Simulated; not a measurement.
# Os2K6, PBE with spin-orbit coupling: a self-consistent calculation at fixed positions

Program: an electronic-structure code (development build), plane waves with its own PAW datasets. The cell is a known structure type with other elements put in, at an estimated volume. It was generated, and needn't be a real material.

## Input

Lengths are in Å, energies in eV and positions fractional. Keys for the starting density, mixing and convergence are left out.

```yaml
crystal:
  lattice:
    - [6.448945, 0.0, 0.0]
    - [0.0, 6.448945, 0.0]
    - [0.0, 0.0, 6.448945]
  atoms:
    - { symbol: Os, position: [0.0, 0.0, 0.0] }
    - { symbol: Os, position: [0.5, 0.5, 0.5] }
    - { symbol: K, position: [0.25, 0.0, 0.5] }
    - { symbol: K, position: [0.5, 0.75, 0.0] }
    - { symbol: K, position: [0.75, 0.0, 0.5] }
    - { symbol: K, position: [0.5, 0.25, 0.0] }
    - { symbol: K, position: [0.0, 0.5, 0.75] }
    - { symbol: K, position: [0.0, 0.5, 0.25] }
kpoints:
  mp_grid: { grid: [3, 3, 3], shift: [0.0, 0.0, 0.0] }
magnetization:
  noncollinear: true
  spin_orbit: true
scf:
  occupations: { method: fermi_dirac }
hamiltonian:
  pseudopotentials: { kind: paw_fr }
  xc: pbe
basis:
  ecutwfc: 420
```

## Result

- Free energy: -32043.6746 eV per cell, -4005.4593 eV per atom (its zero depends on the PAW datasets)
- Energy extrapolated to zero smearing: -32043.3792 eV per cell
- Valence electrons: 86
- k-points at the start of the run: 4
- Spin: spinor wavefunctions, with every site's spin moment under 0.01 μB

Electrons near each atom are the smooth valence density's integral over a sphere (radii in Å: Os 1.40, K 1.40). The spheres may overlap, only waves up to 11 Å⁻¹ are summed, and the values aren't ionic charges.

| Atom | Electrons |
|---|---|
| Os 1 | 14.43 |
| Os 2 | 14.43 |
| K 3 | 7.87 |
| K 4 | 7.87 |
| K 5 | 7.87 |
| K 6 | 7.87 |
| K 7 | 7.87 |
| K 8 | 7.87 |

Long-wave Fourier components of the smooth valence density, as its integral over the cell times exp(-iG·r), in electrons:

| h k l | d, Å | Re | Im |
|---|---|---|---|
| 0 1 1 | 4.560 | 11.8 | 0.00 |
| 0 1 -1 | 4.560 | 11.8 | 0.00 |
| 1 0 1 | 4.560 | 11.8 | 0.00 |
| 1 0 -1 | 4.560 | 11.8 | 0.00 |
| 1 1 0 | 4.560 | 11.8 | 0.00 |
| 1 -1 0 | 4.560 | 11.8 | 0.00 |
| 0 0 2 | 3.224 | 30.0 | 0.00 |
| 0 2 0 | 3.224 | 30.0 | 0.00 |
| 2 0 0 | 3.224 | 30.0 | 0.00 |
| 0 1 2 | 2.884 | 19.5 | 0.00 |
| 0 1 -2 | 2.884 | 19.5 | 0.00 |
| 0 2 1 | 2.884 | -19.5 | 0.00 |
| 0 2 -1 | 2.884 | -19.5 | 0.00 |
| 1 0 2 | 2.884 | -19.5 | 0.00 |

A later search on this cell and these settings reached a state 18 meV per atom lower, so the state above isn't the ground state.
